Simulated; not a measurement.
# Pb2Tl4Zr2S8, a composed functional: a self-consistent calculation at fixed positions

Program: an electronic-structure code (development build), plane waves with its own PAW datasets. The cell is a known structure type with other elements put in, at an estimated volume. It was generated, and needn't be a real material.

## Input

Lengths are in Å, energies in eV and positions fractional. Keys for the starting density, mixing and convergence are left out.

```yaml
crystal:
  lattice:
    - [0.0, 8.113806, 0.0]
    - [7.617109, -4.056903, 0.0]
    - [2.189299, 0.0, -6.353136]
  atoms:
    - { symbol: Pb, position: [0.6229, 0.0, 0.75] }
    - { symbol: Pb, position: [0.3771, 0.0, 0.25] }
    - { symbol: Tl, position: [0.62243, 0.49646, 0.77034] }
    - { symbol: Tl, position: [0.12597, 0.50354, 0.72966] }
    - { symbol: Tl, position: [0.37757, 0.50354, 0.22966] }
    - { symbol: Tl, position: [0.87403, 0.49646, 0.27034] }
    - { symbol: Zr, position: [0.1238, 0.0, 0.75] }
    - { symbol: Zr, position: [0.8762, 0.0, 0.25] }
    - { symbol: S, position: [0.20439, 0.19976, 0.99685] }
    - { symbol: S, position: [0.00463, 0.80024, 0.50315] }
    - { symbol: S, position: [0.79561, 0.80024, 0.00315] }
    - { symbol: S, position: [0.99537, 0.19976, 0.49685] }
    - { symbol: S, position: [0.45327, 0.21782, 0.5321] }
    - { symbol: S, position: [0.23545, 0.78218, 0.9679] }
    - { symbol: S, position: [0.54673, 0.78218, 0.4679] }
    - { symbol: S, position: [0.76455, 0.21782, 0.0321] }
kpoints:
  mp_grid: { grid: [3, 3, 3], shift: [0.0, 0.5, 0.5] }
magnetization:
  spin_polarized: false
scf:
  occupations: { method: fermi_dirac, width: 0.0577 }
  lower_state_search: "off"
hamiltonian:
  pseudopotentials: { kind: paw }
  xc: { exchange: rpw86, correlation: pbe }
basis:
  ecutwfc: 420
```

## Result

- Free energy: -85879.4151 eV per cell, -5367.4634 eV per atom (its zero depends on the PAW datasets)
- Energy extrapolated to zero smearing: -85879.4151 eV per cell
- Valence electrons: 152
- k-points at the start of the run: 10
- Spin: not polarised

Electrons near each atom are the smooth valence density's integral over a sphere (radii in Å: Pb 1.40, Tl 1.40, Zr 1.40, S 1.32). The spheres may overlap, only waves up to 11 Å⁻¹ are summed, and the values aren't ionic charges.

| Atom | Electrons |
|---|---|
| Pb 1 | 11.90 |
| Pb 2 | 11.90 |
| Tl 3 | 11.18 |
| Tl 4 | 11.18 |
| Tl 5 | 11.18 |
| Tl 6 | 11.18 |
| Zr 7 | 9.94 |
| Zr 8 | 9.94 |
| S 9 | 5.40 |
| S 10 | 5.40 |
| S 11 | 5.40 |
| S 12 | 5.40 |
| S 13 | 5.35 |
| S 14 | 5.35 |
| S 15 | 5.35 |
| S 16 | 5.35 |

Long-wave Fourier components of the smooth valence density, as its integral over the cell times exp(-iG·r), in electrons:

| h k l | d, Å | Re | Im |
|---|---|---|---|
| 0 1 0 | 7.202 | 10.2 | 0.00 |
| 1 0 0 | 7.069 | 1.13 | 0.00 |
| 1 -1 0 | 7.069 | 1.13 | 0.00 |
| 1 0 1 | 5.153 | -0.46 | 0.00 |
| 1 -1 -1 | 5.153 | 0.46 | 0.00 |
| 1 0 -1 | 4.389 | -0.92 | 0.00 |
| 1 -1 1 | 4.389 | 0.92 | 0.00 |
| 1 1 0 | 4.132 | -1.56 | 0.00 |
| 1 -2 0 | 4.132 | -1.56 | 0.00 |
| 2 -1 0 | 4.057 | -1.57 | 0.00 |
| 1 1 1 | 4.016 | 0.88 | 0.00 |
| 1 -2 -1 | 4.016 | -0.88 | 0.00 |
| 0 2 0 | 3.601 | 40.2 | 0.00 |
| 2 0 0 | 3.535 | 1.00 | 0.00 |

This state isn't known to be the ground state.
